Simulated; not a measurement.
# InTe3Si, a composed functional: a self-consistent calculation at fixed positions

Program: an electronic-structure code (development build), plane waves with its own PAW datasets. The cell is a crystal's, with a point defect. It was generated, and needn't be a real material.

## Input

Lengths are in Å, energies in eV and positions fractional. Keys for the starting density, mixing and convergence are left out.

```yaml
crystal:
  lattice:
    - [3.573588, 6.300117, 0.031044]
    - [-3.467185, 6.238685, 0.048403]
    - [-0.017504, 0.046253, 7.227675]
  atoms:
    - { symbol: In, position: [0.348914, 0.279852, 0.497242] }
    - { symbol: Te, position: [0.034412, 0.98046, 0.310477] }
    - { symbol: Te, position: [0.021746, 0.648616, 0.19702] }
    - { symbol: Te, position: [0.345115, 0.00578, 0.241547] }
    - { symbol: Si, position: [0.644562, 0.332852, 0.222614] }
kpoints:
  mp_grid: { grid: [2, 2, 2], shift: [0, 0, 0] }
magnetization:
  spin_polarized: false
scf:
  occupations: { method: fermi_dirac, width: 0.0952 }
hamiltonian:
  pseudopotentials: { kind: paw }
  xc: { exchange: pbe, correlation: pbe, exx: { coeff: 0.277 } }
basis:
  ecutwfc: 420
```

## Result

The hybrid ran on the mesh above. Its free energy and density were then corrected to a 3×3×3 mesh, by adding the change that a PBE run showed between the two meshes.

- Free energy: -27184.4820 eV per cell, -5436.8964 eV per atom (its zero depends on the PAW datasets)
- Valence electrons: 65
- k-points at the start of the run: 8
- Spin: not polarised

Electrons near each atom are the smooth valence density's integral over a sphere (radii in Å: In 1.40, Te 1.40, Si 1.40). The spheres may overlap, only waves up to 11 Å⁻¹ are summed, and the values aren't ionic charges.

| Atom | Electrons |
|---|---|
| In 1 | 11.33 |
| Te 2 | 14.34 |
| Te 3 | 14.09 |
| Te 4 | 14.30 |
| Si 5 | 2.66 |

Long-wave Fourier components of the smooth valence density, as the integral over the cell of the density times exp(-iG·r), in electrons:

| h k l | d, Å | Re | Im |
|---|---|---|---|
| 0 0 1 | 7.227 | -10.8 | -44.5 |
| 1 1 0 | 6.268 | -6.06 | 8.26 |
| 1 0 0 | 6.184 | 11.1 | -23.1 |
| 0 1 0 | 6.094 | 15.6 | -0.92 |
| 1 1 1 | 4.766 | -0.01 | -4.26 |
| 1 1 -1 | 4.706 | 0.64 | -3.41 |
| 1 0 1 | 4.703 | -8.02 | -6.20 |
| 1 0 -1 | 4.694 | 17.6 | 22.8 |
| 0 1 1 | 4.683 | 3.67 | -3.51 |
| 0 1 -1 | 4.635 | -13.1 | 27.9 |
| 2 1 0 | 3.621 | 10.5 | 19.4 |
| 0 0 2 | 3.614 | -19.8 | -0.51 |
| 1 2 0 | 3.567 | 6.25 | -14.8 |
| 1 -1 0 | 3.520 | 4.28 | -25.0 |

This state isn't known to be the ground state.
